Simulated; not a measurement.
# Fe4Sb4Se4, PBEsol: a self-consistent calculation at fixed positions

Program: an electronic-structure code (development build), plane waves with its own PAW datasets. The cell is a slab in vacuum. It was generated, and needn't be a real material.

## Input

Lengths are in Å, energies in eV and positions fractional. Keys for the starting density, mixing and convergence are left out.

```yaml
crystal:
  lattice:
    - [5.901833, 0.0, 0.0]
    - [-0.123539, -6.152676, 0.0]
    - [0.0, 0.0, 21.29629474]
  atoms:
    - { symbol: Fe, position: [0.98845, 0.982034, 0.43691269], spin: 4.0 }
    - { symbol: Fe, position: [0.509098, 0.487724, 0.43726997], spin: 4.0 }
    - { symbol: Fe, position: [0.470231, 0.996465, 0.57840807], spin: 4.0 }
    - { symbol: Fe, position: [0.99271, 0.500193, 0.57773168], spin: 4.0 }
    - { symbol: Sb, position: [0.617094, 0.623545, 0.60086954] }
    - { symbol: Sb, position: [0.859655, 0.092619, 0.53826618] }
    - { symbol: Sb, position: [0.141663, 0.364685, 0.39994652] }
    - { symbol: Sb, position: [0.380946, 0.863415, 0.46251172] }
    - { symbol: Se, position: [0.422999, 0.340285, 0.5351205] }
    - { symbol: Se, position: [0.111807, 0.851436, 0.59511978] }
    - { symbol: Se, position: [0.911864, 0.593658, 0.47693603] }
    - { symbol: Se, position: [0.6025, 0.129032, 0.39913046] }
kpoints:
  mp_grid: { grid: [3, 3, 1], shift: [0.5, 0.0, 0.0] }
magnetization:
  spin_polarized: true
scf:
  occupations: { method: fermi_dirac, width: 0.018 }
hamiltonian:
  pseudopotentials: { kind: paw }
  xc: pbesol
efield:
  axis: 3
  dipole_correction: true
basis:
  ecutwfc: 420
```

## Result

- Free energy: -65120.1726 eV per cell, -5426.6811 eV per atom (its zero depends on the PAW datasets)
- Energy extrapolated to zero smearing: -65120.1656 eV per cell
- Valence electrons: 188
- k-points at the start of the run: 5
- Spin: collinear
- Total spin moment of the cell: about 0.3 μB

Electrons near each atom are the smooth valence density's integral over a sphere (radii in Å: Fe 1.40, Sb 1.40, Se 1.40). The spheres may overlap, only waves up to 11 Å⁻¹ are summed, and the values aren't ionic charges. The spin moments are the program's own, from other spheres that don't overlap.

| Atom | Electrons | Spin moment, μB |
|---|---|---|
| Fe 1 | 15.73 | -1.75 |
| Fe 2 | 15.88 | 1.80 |
| Fe 3 | 15.93 | -1.59 |
| Fe 4 | 15.84 | 1.68 |
| Sb 5 | 13.26 | -0.01 |
| Sb 6 | 13.35 | 0.02 |
| Sb 7 | 13.19 | -0.01 |
| Sb 8 | 13.29 | 0.02 |
| Se 9 | 15.25 | 0.00 |
| Se 10 | 15.30 | -0.03 |
| Se 11 | 15.23 | -0.01 |
| Se 12 | 15.11 | 0.03 |

Long-wave Fourier components of the smooth valence density, as its integral over the cell times exp(-iG·r), in electrons:

| h k l | d, Å | Re | Im |
|---|---|---|---|
| 0 0 1 | 21.296 | -167 | 3.57 |
| 0 0 2 | 10.648 | 112 | -5.70 |
| 0 0 3 | 7.099 | -43.0 | 5.42 |
| 0 1 0 | 6.153 | 0.28 | -0.14 |
| 0 1 1 | 5.911 | -15.8 | -0.84 |
| 0 1 -1 | 5.911 | 15.8 | 0.79 |
| 1 0 0 | 5.901 | -3.46 | -0.12 |
| 1 0 1 | 5.686 | 1.85 | 2.10 |
| 1 0 -1 | 5.686 | 3.36 | -2.43 |
| 0 1 2 | 5.327 | 21.6 | 1.24 |
| 0 1 -2 | 5.327 | -23.5 | -0.41 |
| 0 0 4 | 5.324 | -17.8 | -2.50 |
| 1 0 2 | 5.161 | 0.56 | -2.66 |
| 1 0 -2 | 5.161 | -1.51 | 4.64 |

This state isn't known to be the ground state.
